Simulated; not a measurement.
# Cs3Cl6Sc, PBE: a self-consistent calculation at fixed positions

Program: an electronic-structure code (development build), plane waves with its own PAW datasets. The cell is strained, with displaced atoms. It was generated, and needn't be a real material.

## Input

Lengths are in Å, energies in eV and positions fractional. Keys for the starting density, mixing and convergence are left out.

```yaml
crystal:
  lattice:
    - [-0.000119, 5.438607, 5.439632]
    - [5.440809, 0.000854, 5.438659]
    - [5.440242, 5.437068, 0.00142]
  atoms:
    - { symbol: Cs, position: [0.254049, 0.243714, 0.246388] }
    - { symbol: Cs, position: [0.754318, 0.750908, 0.743511] }
    - { symbol: Cs, position: [0.501881, 0.491881, 0.505669] }
    - { symbol: Cl, position: [0.232989, 0.760965, 0.756718] }
    - { symbol: Cl, position: [0.757457, 0.236925, 0.765935] }
    - { symbol: Cl, position: [0.759397, 0.236881, 0.245206] }
    - { symbol: Cl, position: [0.238706, 0.76084, 0.236658] }
    - { symbol: Cl, position: [0.759565, 0.762573, 0.239204] }
    - { symbol: Cl, position: [0.236049, 0.232307, 0.772917] }
    - { symbol: Sc, position: [0.00493, 0.997575, 0.995123] }
kpoints:
  mp_grid: { grid: [3, 3, 3], shift: [0.0, 0.0, 0.0] }
magnetization:
  spin_polarized: false
scf:
  occupations: { method: gaussian, width: 0.0149 }
  lower_state_search: "off"
hamiltonian:
  pseudopotentials: { kind: paw }
  xc: pbe
basis:
  ecutwfc: 420
```

## Result

- Free energy: -25644.0061 eV per cell, -2564.4006 eV per atom (its zero depends on the PAW datasets)
- Energy extrapolated to zero smearing: -25644.0061 eV per cell
- Valence electrons: 80
- k-points at the start of the run: 14
- Spin: not polarised

Electrons near each atom are the smooth valence density's integral over a sphere (radii in Å: Cs 1.40, Cl 1.28, Sc 1.40). The spheres may overlap, only waves up to 11 Å⁻¹ are summed, and the values aren't ionic charges.

| Atom | Electrons |
|---|---|
| Cs 1 | 6.67 |
| Cs 2 | 6.67 |
| Cs 3 | 6.87 |
| Cl 4 | 6.25 |
| Cl 5 | 6.25 |
| Cl 6 | 6.24 |
| Cl 7 | 6.24 |
| Cl 8 | 6.24 |
| Cl 9 | 6.25 |
| Sc 10 | 9.35 |

Long-wave Fourier components of the smooth valence density, as its integral over the cell times exp(-iG·r), in electrons:

| h k l | d, Å | Re | Im |
|---|---|---|---|
| 1 0 0 | 6.281 | 5.03 | -0.13 |
| 1 1 1 | 6.281 | 4.25 | 0.12 |
| 0 1 0 | 6.280 | 5.71 | -0.16 |
| 0 0 1 | 6.279 | 5.13 | 0.42 |
| 0 1 1 | 5.441 | 14.4 | -0.38 |
| 1 1 0 | 5.438 | 14.5 | 0.46 |
| 1 0 1 | 5.437 | 14.4 | -0.48 |
| 1 2 1 | 3.846 | 11.5 | 0.62 |
| 1 -1 0 | 3.846 | 11.6 | -1.24 |
| 1 0 -1 | 3.846 | 11.6 | -1.44 |
| 2 1 1 | 3.846 | 11.5 | 0.00 |
| 1 1 2 | 3.846 | 11.5 | 0.04 |
| 0 1 -1 | 3.844 | 11.7 | -0.38 |
| 1 -1 -1 | 3.281 | 2.58 | -0.44 |

This state isn't known to be the ground state.
